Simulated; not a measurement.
# Rb2F6V, PBE: a self-consistent calculation at fixed positions

Program: an electronic-structure code (development build), plane waves with its own PAW datasets. The cell is a crystal's, with a point defect. It was generated, and needn't be a real material.

## Input

Lengths are in Å, energies in eV and positions fractional. Keys for the starting density, mixing and convergence are left out.

```yaml
crystal:
  lattice:
    - [-0.008089, 4.395403, 4.48879]
    - [4.559689, -0.016188, 4.496889]
    - [4.520723, 4.364536, 0.022778]
  atoms:
    - { symbol: Rb, position: [0.248663, 0.27414, 0.224251] }
    - { symbol: Rb, position: [0.750534, 0.782827, 0.712208] }
    - { symbol: F, position: [0.753036, 0.259601, 0.222334] }
    - { symbol: F, position: [0.233539, 0.764711, 0.253083] }
    - { symbol: F, position: [0.214561, 0.72289, 0.779027] }
    - { symbol: F, position: [0.777609, 0.25442, 0.789457] }
    - { symbol: F, position: [0.174808, 0.231889, 0.798881] }
    - { symbol: F, position: [0.798412, 0.774433, 0.26535] }
    - { symbol: V, position: [0.004983, 0.990798, 0.001464] }
kpoints:
  mp_grid: { grid: [4, 4, 4], shift: [0.0, 0.0, 0.0] }
magnetization:
  spin_polarized: false
scf:
  occupations: { method: fermi_dirac }
  lower_state_search: "off"
hamiltonian:
  pseudopotentials: { kind: paw }
  xc: pbe
basis:
  ecutwfc: 420
```

## Result

- Free energy: -14304.6874 eV per cell, -1589.4097 eV per atom (its zero depends on the PAW datasets)
- Energy extrapolated to zero smearing: -14304.5602 eV per cell
- Valence electrons: 73
- k-points at the start of the run: 36
- Spin: not polarised

Electrons near each atom are the smooth valence density's integral over a sphere (radii in Å: Rb 1.40, F 0.96, V 1.40). The spheres may overlap, only waves up to 11 Å⁻¹ are summed, and the values aren't ionic charges.

| Atom | Electrons |
|---|---|
| Rb 1 | 7.44 |
| Rb 2 | 7.45 |
| F 3 | 6.61 |
| F 4 | 6.61 |
| F 5 | 6.60 |
| F 6 | 6.64 |
| F 7 | 6.66 |
| F 8 | 6.66 |
| V 9 | 12.37 |

Long-wave Fourier components of the smooth valence density, as its integral over the cell times exp(-iG·r), in electrons:

| h k l | d, Å | Re | Im |
|---|---|---|---|
| 0 1 0 | 5.185 | 11.4 | 0.43 |
| 1 0 0 | 5.174 | 18.8 | 0.20 |
| 1 1 1 | 5.160 | 17.8 | -1.37 |
| 0 0 1 | 5.126 | 15.1 | -0.77 |
| 0 1 1 | 4.544 | 9.88 | -5.69 |
| 1 1 0 | 4.481 | 12.1 | 2.43 |
| 1 0 1 | 4.388 | 10.8 | -0.93 |
| 1 2 1 | 3.202 | 7.55 | -4.77 |
| 1 0 -1 | 3.180 | 8.16 | -4.77 |
| 1 -1 0 | 3.173 | 5.55 | 1.20 |
| 2 1 1 | 3.140 | 10.0 | 6.07 |
| 1 1 2 | 3.140 | 6.03 | 0.55 |
| 0 1 -1 | 3.130 | 5.47 | -4.84 |
| 0 2 1 | 2.740 | 9.08 | 0.58 |

This state isn't known to be the ground state.
